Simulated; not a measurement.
# Cd10K4, a composed functional: a self-consistent calculation at fixed positions

Program: an electronic-structure code (development build), plane waves with its own PAW datasets. The cell is a known structure type with other elements put in, at an estimated volume, with no exact symmetry. It was generated, and needn't be a real material.

## Input

Lengths are in Å, energies in eV and positions fractional. Keys for the starting density, mixing and convergence are left out.

```yaml
crystal:
  lattice:
    - [7.01288468, -0.19772356, -0.05465052]
    - [-0.20715245, 7.56388763, 0.00623545]
    - [-3.20562103, 0.09444917, 6.45654187]
  atoms:
    - { symbol: Cd, position: [0.368764, 0.10895, 0.085921] }
    - { symbol: Cd, position: [0.694791, 0.646662, 0.446435] }
    - { symbol: Cd, position: [0.666037, 0.883411, 0.934051] }
    - { symbol: Cd, position: [0.33875, 0.400655, 0.574238] }
    - { symbol: Cd, position: [0.40318, 0.375736, 0.289523] }
    - { symbol: Cd, position: [0.60318, 0.913038, 0.270047] }
    - { symbol: Cd, position: [0.606472, 0.595388, 0.76033] }
    - { symbol: Cd, position: [0.388804, 0.136797, 0.76992] }
    - { symbol: K, position: [0.148588, 0.829599, 0.423092] }
    - { symbol: K, position: [0.829508, 0.334541, 0.067488] }
    - { symbol: K, position: [0.82379, 0.15919, 0.595199] }
    - { symbol: K, position: [0.19034, 0.631243, 0.950414] }
    - { symbol: Cd, position: [0.99988, 0.995224, 0.992987] }
    - { symbol: Cd, position: [0.017321, 0.517023, 0.522345] }
kpoints:
  mp_grid: { grid: [3, 3, 3], shift: [0.5, 0.0, 0.0] }
magnetization:
  spin_polarized: false
scf:
  occupations: { method: methfessel_paxton, width: 0.026 }
  lower_state_search: "off"
hamiltonian:
  pseudopotentials: { kind: paw }
  xc: { exchange: rpw86, correlation: pbe }
basis:
  ecutwfc: 420
```

## Result

- Free energy: -89223.9547 eV per cell, -6373.1396 eV per atom (its zero depends on the PAW datasets)
- Energy extrapolated to zero smearing: -89223.9546 eV per cell
- Valence electrons: 236
- k-points at the start of the run: 14
- Spin: not polarised

Electrons near each atom are the smooth valence density's integral over a sphere (radii in Å: Cd 1.40, K 1.40). The spheres may overlap, only waves up to 11 Å⁻¹ are summed, and the values aren't ionic charges.

| Atom | Electrons |
|---|---|
| Cd 1 | 19.51 |
| Cd 2 | 19.26 |
| Cd 3 | 19.20 |
| Cd 4 | 19.64 |
| Cd 5 | 19.14 |
| Cd 6 | 19.36 |
| Cd 7 | 19.22 |
| Cd 8 | 19.15 |
| K 9 | 7.95 |
| K 10 | 7.94 |
| K 11 | 7.96 |
| K 12 | 7.93 |
| Cd 13 | 19.14 |
| Cd 14 | 19.21 |

Long-wave Fourier components of the smooth valence density, as its integral over the cell times exp(-iG·r), in electrons:

| h k l | d, Å | Re | Im |
|---|---|---|---|
| 0 1 0 | 7.555 | 0.17 | -0.58 |
| 0 0 1 | 6.431 | -3.13 | 3.94 |
| 1 0 0 | 6.251 | -44.0 | 2.52 |
| 1 0 -1 | 6.050 | -1.37 | -1.52 |
| 1 -1 0 | 4.937 | 42.0 | -2.76 |
| 0 1 1 | 4.900 | 67.4 | -15.5 |
| 0 1 -1 | 4.895 | 65.5 | 6.88 |
| 1 -1 -1 | 4.838 | -6.14 | -10.3 |
| 1 1 0 | 4.704 | -47.8 | 16.4 |
| 1 1 -1 | 4.615 | -2.80 | -13.2 |
| 0 2 0 | 3.777 | 37.1 | -4.00 |
| 1 0 1 | 3.721 | -2.55 | 4.97 |
| 1 0 -2 | 3.594 | 82.1 | 12.4 |
| 2 0 -1 | 3.500 | 4.21 | 5.09 |

This state isn't known to be the ground state.
